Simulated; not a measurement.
# O, PBE: a self-consistent calculation at fixed positions

Program: an electronic-structure code (development build), plane waves with its own PAW datasets. The system is an isolated atom, molecule or cluster in a periodic box.

## Input

Lengths are in Å, energies in eV and positions fractional. Keys for the starting density, mixing and convergence are left out.

```yaml
crystal:
  lattice:
    - [8.362528, 0.0, 0.0]
    - [0.0, 11.422717, 0.0]
    - [0.0, 0.0, 11.628636]
  atoms:
    - { symbol: O, position: [0.495004, 0.339009, 0.355076] }
kpoints:
  mp_grid: { grid: [1, 1, 1], shift: [0.0, 0.0, 0.0] }
magnetization:
  spin_polarized: false
scf:
  occupations: { method: fermi_dirac }
  lower_state_search: "off"
hamiltonian:
  pseudopotentials: { kind: paw }
  xc: pbe
basis:
  ecutwfc: 420
```

## Result

- Free energy: -560.3390 eV per cell, -560.3390 eV per atom (its zero depends on the PAW datasets)
- Energy extrapolated to zero smearing: -560.1481 eV per cell
- Valence electrons: 6
- k-points at the start of the run: 1
- Spin: not polarised

Electrons near each atom are the smooth valence density's integral over a sphere (radii in Å: O 0.95). The spheres may overlap, only waves up to 11 Å⁻¹ are summed, and the values aren't ionic charges.

| Atom | Electrons |
|---|---|
| O 1 | 5.00 |

Long-wave Fourier components of the smooth valence density, as its integral over the cell times exp(-iG·r), in electrons:

| h k l | d, Å | Re | Im |
|---|---|---|---|
| 0 0 1 | 11.629 | -3.58 | -4.62 |
| 0 1 0 | 11.423 | -3.10 | -4.95 |
| 1 0 0 | 8.363 | -5.70 | -0.18 |
| 0 1 1 | 8.149 | -1.96 | 5.34 |
| 0 1 -1 | 8.149 | 5.66 | 0.57 |
| 1 0 1 | 6.789 | 3.27 | 4.50 |
| 1 0 -1 | 6.789 | 3.54 | -4.28 |
| 1 1 0 | 6.748 | 2.80 | 4.80 |
| 1 -1 0 | 6.748 | 3.09 | -4.61 |
| 1 1 1 | 5.836 | 2.02 | -5.02 |
| 1 1 -1 | 5.836 | -5.37 | -0.71 |
| 1 -1 1 | 5.836 | -5.40 | 0.38 |
| 1 -1 -1 | 5.836 | 1.70 | 5.14 |
| 0 0 2 | 5.814 | -1.34 | 5.24 |

This state isn't known to be the ground state.
